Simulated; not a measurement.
# CaGeH3, a composed functional with spin-orbit coupling: a self-consistent calculation at fixed positions

Program: an electronic-structure code (development build), plane waves with its own PAW datasets. The cell is a known structure type with other elements put in, at an estimated volume. It was generated, and needn't be a real material.

## Input

Lengths are in Å, energies in eV and positions fractional. Keys for the starting density, mixing and convergence are left out.

```yaml
crystal:
  lattice:
    - [3.639411, 0.0, 0.0]
    - [0.0, 3.639411, 0.0]
    - [0.0, 0.0, 3.639411]
  atoms:
    - { symbol: Ca, position: [0.0, 0.0, 0.0] }
    - { symbol: Ge, position: [0.5, 0.5, 0.5] }
    - { symbol: H, position: [0.0, 0.5, 0.5] }
    - { symbol: H, position: [0.5, 0.0, 0.5] }
    - { symbol: H, position: [0.5, 0.5, 0.0] }
kpoints:
  mp_grid: { grid: [3, 3, 3], shift: [0, 0, 0] }
magnetization:
  noncollinear: true
  spin_orbit: true
scf:
  occupations: { method: gaussian, width: 0.0272 }
hamiltonian:
  pseudopotentials: { kind: paw_fr }
  xc:
    exchange: pbe
    correlation: pbe
    exx: { coeff: 0.264, omega: 0.3 }
basis:
  ecutwfc: 420
```

## Result

The hybrid ran on the mesh above. Its free energy and density were then corrected to a 5×5×5 mesh, by adding the change that a PBE run showed between the two meshes.

- Free energy: -6158.8843 eV per cell, -1231.7769 eV per atom (its zero depends on the PAW datasets)
- Valence electrons: 27
- k-points at the start of the run: 4
- Spin: spinor wavefunctions, with every site's spin moment under 0.01 μB

Electrons near each atom are the smooth valence density's integral over a sphere (radii in Å: Ca 1.40, Ge 1.40, H 0.66). The spheres may overlap, only waves up to 11 Å⁻¹ are summed, and the values aren't ionic charges.

| Atom | Electrons |
|---|---|
| Ca 1 | 8.63 |
| Ge 2 | 13.42 |
| H 3 | 0.69 |
| H 4 | 0.69 |
| H 5 | 0.69 |

Long-wave Fourier components of the smooth valence density, as its integral over the cell times exp(-iG·r), in electrons:

| h k l | d, Å | Re | Im |
|---|---|---|---|
| 0 0 1 | 3.639 | -5.09 | 0.00 |
| 0 1 0 | 3.639 | -5.09 | 0.00 |
| 1 0 0 | 3.639 | -5.09 | 0.00 |
| 0 1 1 | 2.574 | 13.1 | 0.00 |
| 0 1 -1 | 2.574 | 13.1 | 0.00 |
| 1 0 1 | 2.574 | 13.1 | 0.00 |
| 1 0 -1 | 2.574 | 13.1 | 0.00 |
| 1 1 0 | 2.574 | 13.1 | 0.00 |
| 1 -1 0 | 2.574 | 13.1 | 0.00 |
| 1 1 1 | 2.101 | -2.28 | 0.00 |
| 1 1 -1 | 2.101 | -2.28 | 0.00 |
| 1 -1 1 | 2.101 | -2.28 | 0.00 |
| 1 -1 -1 | 2.101 | -2.28 | 0.00 |
| 0 0 2 | 1.820 | 10.9 | 0.00 |

This state isn't known to be the ground state.
